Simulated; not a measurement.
# S8Cu4Sc4, a composed functional: a self-consistent calculation at fixed positions

Program: an electronic-structure code (development build), plane waves with its own PAW datasets. The cell is a slab in vacuum. It was generated, and needn't be a real material.

## Input

Lengths are in Å, energies in eV and positions fractional. Keys for the starting density, mixing and convergence are left out.

```yaml
crystal:
  lattice:
    - [3.616944, 0.0, 0.0]
    - [-0.103589, 6.05491, 0.0]
    - [0.0, 0.0, 28.65398852]
  atoms:
    - { symbol: S, position: [0.418545, 0.743753, 0.29664282] }
    - { symbol: S, position: [0.904298, 0.770102, 0.41322924] }
    - { symbol: S, position: [0.48222, 0.750287, 0.52722498] }
    - { symbol: S, position: [0.028564, 0.740203, 0.63917151] }
    - { symbol: S, position: [0.976216, 0.263036, 0.33397573] }
    - { symbol: S, position: [0.370573, 0.243492, 0.45075496] }
    - { symbol: S, position: [0.95016, 0.236731, 0.56055734] }
    - { symbol: S, position: [0.476221, 0.199203, 0.65666839] }
    - { symbol: Cu, position: [0.431998, 0.423857, 0.30137549] }
    - { symbol: Cu, position: [0.950957, 0.3752, 0.41169107] }
    - { symbol: Cu, position: [0.484572, 0.351295, 0.52001326] }
    - { symbol: Cu, position: [0.02669, 0.378691, 0.63209462] }
    - { symbol: Sc, position: [0.391161, 0.984572, 0.37499605] }
    - { symbol: Sc, position: [0.92414, 0.966281, 0.48280865] }
    - { symbol: Sc, position: [0.478928, 0.957837, 0.60073753] }
    - { symbol: Sc, position: [0.931061, 0.953678, 0.70335718] }
kpoints:
  mp_grid: { grid: [5, 3, 1], shift: [0.0, 0.0, 0.0] }
magnetization:
  spin_polarized: false
scf:
  occupations: { method: fermi_dirac, width: 0.0195 }
  lower_state_search: "off"
hamiltonian:
  pseudopotentials: { kind: paw }
  xc: { exchange: r2scan, correlation: pbe }
efield:
  axis: 3
  dipole_correction: true
basis:
  ecutwfc: 500
```

## Result

- Free energy: -42347.4067 eV per cell, -2646.7129 eV per atom (its zero depends on the PAW datasets)
- Energy extrapolated to zero smearing: -42347.4042 eV per cell
- Valence electrons: 168
- k-points at the start of the run: 8
- Spin: not polarised

Electrons near each atom are the smooth valence density's integral over a sphere (radii in Å: S 1.32, Cu 1.40, Sc 1.40). The spheres may overlap, only waves up to 11 Å⁻¹ are summed, and the values aren't ionic charges.

| Atom | Electrons |
|---|---|
| S 1 | 5.46 |
| S 2 | 5.60 |
| S 3 | 5.52 |
| S 4 | 5.70 |
| S 5 | 5.57 |
| S 6 | 5.85 |
| S 7 | 5.66 |
| S 8 | 5.83 |
| Cu 9 | 19.04 |
| Cu 10 | 18.85 |
| Cu 11 | 18.97 |
| Cu 12 | 19.07 |
| Sc 13 | 9.51 |
| Sc 14 | 9.71 |
| Sc 15 | 9.95 |
| Sc 16 | 9.48 |

Long-wave Fourier components of the smooth valence density, as its integral over the cell times exp(-iG·r), in electrons:

| h k l | d, Å | Re | Im |
|---|---|---|---|
| 0 0 1 | 28.654 | -118 | -6.61 |
| 0 0 2 | 14.327 | 20.7 | 1.34 |
| 0 0 3 | 9.551 | 33.0 | 7.95 |
| 0 0 4 | 7.163 | -19.1 | -4.13 |
| 0 1 0 | 6.055 | -13.5 | -38.4 |
| 0 1 1 | 5.924 | 4.12 | 48.8 |
| 0 1 -1 | 5.924 | 11.7 | 12.5 |
| 0 0 5 | 5.731 | -11.1 | -11.8 |
| 0 1 2 | 5.577 | 4.05 | -21.2 |
| 0 1 -2 | 5.577 | 0.92 | -3.96 |
| 0 1 3 | 5.114 | -2.90 | -17.3 |
| 0 1 -3 | 5.114 | -10.0 | 11.0 |
| 0 0 6 | 4.776 | 13.4 | 17.0 |
| 0 1 4 | 4.624 | -2.22 | 21.8 |

This state isn't known to be the ground state.
